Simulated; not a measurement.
# Co2Dy2Si4, r2SCAN +U: a self-consistent calculation at fixed positions

Program: an electronic-structure code (development build), plane waves with its own PAW datasets. The cell matches entry 1541018 of the Crystallography Open Database, at 1.038 times its volume per atom.

## Input

Lengths are in Å, energies in eV and positions fractional. Keys for the starting density, mixing and convergence are left out.

```yaml
crystal:
  lattice:
    - [2.01910316, 8.21463108, 0.0]
    - [2.01910316, -8.21463108, 0.0]
    - [0.0, 0.0, -3.99162721]
  atoms:
    - { symbol: Co, position: [0.66, 0.34, 0.25], spin: 3.0 }
    - { symbol: Co, position: [0.34, 0.66, 0.75], spin: -3.0 }
    - { symbol: Dy, position: [0.102, 0.898, 0.75], spin: 5.0 }
    - { symbol: Dy, position: [0.898, 0.102, 0.25], spin: -5.0 }
    - { symbol: Si, position: [0.473, 0.527, 0.75] }
    - { symbol: Si, position: [0.527, 0.473, 0.25] }
    - { symbol: Si, position: [0.252, 0.748, 0.25] }
    - { symbol: Si, position: [0.748, 0.252, 0.75] }
kpoints:
  mp_grid: { grid: [5, 5, 5], shift: [0.5, 0.5, 0.5] }
magnetization:
  spin_polarized: true
scf:
  occupations: { method: fermi_dirac, width: 0.0167 }
hamiltonian:
  pseudopotentials: { kind: paw }
  xc: r2scan
  hubbard:
    projectors: all-electron-ortho-atomic
    sites:
      - { species: Co, l: d, u_eff: 1.93 }
      - { species: Dy, l: f, u_eff: 5.79 }
basis:
  ecutwfc: 500
```

## Result

- Free energy: -34056.7176 eV per cell, -4257.0897 eV per atom (its zero depends on the PAW datasets)
- Energy extrapolated to zero smearing: -34056.7171 eV per cell
- Valence electrons: 90
- k-points at the start of the run: 27
- Spin: collinear
- Total spin moment of the cell: about 0.0 μB

Electrons near each atom are the smooth valence density's integral over a sphere (radii in Å: Co 1.39, Dy 1.40, Si 1.40). The spheres may overlap, only waves up to 11 Å⁻¹ are summed, and the values aren't ionic charges. The spin moments are the program's own, from other spheres that don't overlap.

| Atom | Electrons | Spin moment, μB |
|---|---|---|
| Co 1 | 16.96 | 1.23 |
| Co 2 | 16.95 | -1.28 |
| Dy 3 | 17.74 | 5.08 |
| Dy 4 | 17.74 | -5.08 |
| Si 5 | 4.05 | 0.02 |
| Si 6 | 4.05 | -0.02 |
| Si 7 | 3.43 | 0.00 |
| Si 8 | 3.43 | 0.00 |

Long-wave Fourier components of the smooth valence density, as its integral over the cell times exp(-iG·r), in electrons:

| h k l | d, Å | Re | Im |
|---|---|---|---|
| 1 -1 0 | 8.215 | -3.63 | -0.01 |
| 2 -2 0 | 4.107 | -36.4 | 0.01 |
| 0 1 0 | 3.921 | 4.49 | -0.01 |
| 1 0 0 | 3.921 | 4.49 | 0.01 |
| 1 -1 1 | 3.590 | 0.98 | 0.00 |
| 1 -1 -1 | 3.590 | -0.98 | 0.00 |
| 1 -2 0 | 3.250 | 14.7 | 0.00 |
| 2 -1 0 | 3.250 | 14.7 | 0.00 |
| 2 -2 1 | 2.862 | 30.8 | 0.00 |
| 2 -2 -1 | 2.862 | -30.8 | 0.00 |
| 0 1 1 | 2.797 | -33.3 | 0.00 |
| 0 1 -1 | 2.797 | 33.3 | 0.00 |
| 1 0 1 | 2.797 | 33.3 | 0.00 |
| 1 0 -1 | 2.797 | -33.3 | 0.00 |

This state isn't known to be the ground state. An open f shell has many self-consistent states, and a run often ends in a higher one.
